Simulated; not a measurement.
# Li2Eu2P2Se7O, PBE: a self-consistent calculation at fixed positions

Program: an electronic-structure code (development build), plane waves with its own PAW datasets. The cell is a crystal's, with a point defect. It was generated, and needn't be a real material.

## Input

Lengths are in Å, energies in eV and positions fractional. Keys for the starting density, mixing and convergence are left out.

```yaml
crystal:
  lattice:
    - [-10.37474, -0.053039, -0.076892]
    - [-0.002519, -5.279322, 3.216175]
    - [0.049796, 5.284715, 3.224826]
  atoms:
    - { symbol: Li, position: [0.482431, 0.605721, 0.619934] }
    - { symbol: Li, position: [0.991453, 0.596599, 0.598831] }
    - { symbol: Eu, position: [0.498778, 0.088873, 0.116029] }
    - { symbol: Eu, position: [0.011685, 0.136464, 0.110715] }
    - { symbol: P, position: [0.257468, 0.44043, 0.873191] }
    - { symbol: P, position: [0.772053, 0.82398, 0.388051] }
    - { symbol: Se, position: [0.754752, 0.881569, 0.750815] }
    - { symbol: Se, position: [0.235168, 0.806877, 0.903667] }
    - { symbol: Se, position: [0.25749, 0.39824, 0.168809] }
    - { symbol: O, position: [0.731113, 0.19848, 0.363299] }
    - { symbol: Se, position: [0.584747, 0.680527, 0.297707] }
    - { symbol: Se, position: [0.40138, 0.242525, 0.714184] }
    - { symbol: Se, position: [0.918004, 0.660681, 0.192975] }
    - { symbol: Se, position: [0.092992, 0.215032, 0.680471] }
kpoints:
  mp_grid: { grid: [2, 4, 3], shift: [0.5, 0.5, 0.5] }
magnetization:
  spin_polarized: false
scf:
  occupations: { method: fermi_dirac }
  lower_state_search: "off"
hamiltonian:
  pseudopotentials: { kind: paw }
  xc: pbe
basis:
  ecutwfc: 420
```

## Result

- Free energy: -58294.7898 eV per cell, -4163.9136 eV per atom (its zero depends on the PAW datasets)
- Energy extrapolated to zero smearing: -58293.8681 eV per cell
- Valence electrons: 168
- k-points at the start of the run: 12
- Spin: not polarised

Electrons near each atom are the smooth valence density's integral over a sphere (radii in Å: Li 1.40, Eu 1.40, P 1.39, Se 1.40, O 0.95). The spheres may overlap, only waves up to 11 Å⁻¹ are summed, and the values aren't ionic charges.

| Atom | Electrons |
|---|---|
| Li 1 | 2.55 |
| Li 2 | 2.41 |
| Eu 3 | 14.67 |
| Eu 4 | 14.71 |
| P 5 | 6.20 |
| P 6 | 5.55 |
| Se 7 | 15.16 |
| Se 8 | 15.15 |
| Se 9 | 15.49 |
| O 10 | 5.34 |
| Se 11 | 15.25 |
| Se 12 | 15.50 |
| Se 13 | 15.41 |
| Se 14 | 15.19 |

Long-wave Fourier components of the smooth valence density, as its integral over the cell times exp(-iG·r), in electrons:

| h k l | d, Å | Re | Im |
|---|---|---|---|
| 1 0 0 | 10.373 | 1.28 | -12.9 |
| 0 0 1 | 5.503 | 23.4 | -9.33 |
| 0 1 0 | 5.495 | 11.2 | -7.33 |
| 0 1 -1 | 5.282 | -0.83 | -17.6 |
| 2 0 0 | 5.187 | 1.50 | -1.49 |
| 1 0 -1 | 4.897 | -11.5 | -23.2 |
| 1 -1 0 | 4.871 | 30.7 | 13.9 |
| 1 1 0 | 4.841 | -31.8 | 12.4 |
| 1 0 1 | 4.826 | 23.5 | -19.9 |
| 1 1 -1 | 4.726 | 8.40 | 3.20 |
| 1 -1 1 | 4.688 | -13.1 | -0.28 |
| 2 0 -1 | 3.808 | 1.08 | 27.6 |
| 2 -1 0 | 3.786 | 4.94 | 13.2 |
| 2 1 0 | 3.758 | 5.90 | -25.0 |

This state isn't known to be the ground state.
